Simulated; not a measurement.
# Cl2N2Ti2, a composed functional: a self-consistent calculation at fixed positions

Program: an electronic-structure code (development build), plane waves with its own PAW datasets. The cell matches entry 1537490 of the Crystallography Open Database, at 1.017 times its volume per atom.

## Input

Lengths are in Å, energies in eV and positions fractional. Keys for the starting density, mixing and convergence are left out.

```yaml
crystal:
  lattice:
    - [3.959602, 0.0, 0.0]
    - [0.0, 3.276704, 0.0]
    - [0.0, 0.0, 7.847796]
  atoms:
    - { symbol: Cl, position: [0.0, 0.0, 0.33], spin: 0.0 }
    - { symbol: Cl, position: [0.5, 0.5, 0.67], spin: 0.0 }
    - { symbol: "N", position: [0.0, 0.0, 0.95], spin: 0.0 }
    - { symbol: "N", position: [0.5, 0.5, 0.05], spin: 0.0 }
    - { symbol: Ti, position: [0.0, 0.5, 0.1], spin: 1.0 }
    - { symbol: Ti, position: [0.5, 0.0, 0.9], spin: 1.0 }
kpoints:
  mp_grid: { grid: [3, 3, 1], shift: [0, 0, 0] }
magnetization:
  spin_polarized: true
scf:
  occupations: { method: fermi_dirac }
hamiltonian:
  pseudopotentials: { kind: paw }
  xc: { exchange: pbesol, correlation: pbesol, exx: { coeff: 0.27 } }
basis:
  ecutwfc: 420
```

## Result

The hybrid ran on the mesh above. Its free energy and density were then corrected to a 5×6×3 mesh, by adding the change that a PBEsol run showed between the two meshes.

- Free energy: -7868.7190 eV per cell, -1311.4532 eV per atom (its zero depends on the PAW datasets)
- Valence electrons: 48
- k-points at the start of the run: 4
- Spin: collinear, with every site's spin moment under 0.01 μB

Electrons near each atom are the smooth valence density's integral over a sphere (radii in Å: Cl 1.28, N 1.02, Ti 1.40). The spheres may overlap, only waves up to 11 Å⁻¹ are summed, and the values aren't ionic charges.

| Atom | Electrons |
|---|---|
| Cl 1 | 6.26 |
| Cl 2 | 6.26 |
| N 3 | 5.03 |
| N 4 | 5.03 |
| Ti 5 | 11.47 |
| Ti 6 | 11.47 |

Long-wave Fourier components of the smooth valence density, as its integral over the cell times exp(-iG·r), in electrons:

| h k l | d, Å | Re | Im |
|---|---|---|---|
| 0 0 1 | 7.848 | 20.5 | 0.00 |
| 0 0 2 | 3.924 | 6.89 | 0.00 |
| 1 0 1 | 3.535 | 0.00 | -14.4 |
| 1 0 -1 | 3.535 | 0.00 | 14.4 |
| 0 1 1 | 3.024 | 0.00 | 4.23 |
| 0 1 -1 | 3.024 | 0.00 | -4.23 |
| 1 0 2 | 2.787 | 0.00 | -3.76 |
| 1 0 -2 | 2.787 | 0.00 | 3.76 |
| 0 0 3 | 2.616 | 5.39 | 0.00 |
| 1 1 0 | 2.524 | -1.12 | 0.00 |
| 1 -1 0 | 2.524 | -1.12 | 0.00 |
| 0 1 2 | 2.515 | 0.00 | 19.4 |
| 0 1 -2 | 2.515 | 0.00 | -19.4 |
| 1 1 1 | 2.403 | -6.36 | 0.00 |

This state isn't known to be the ground state.
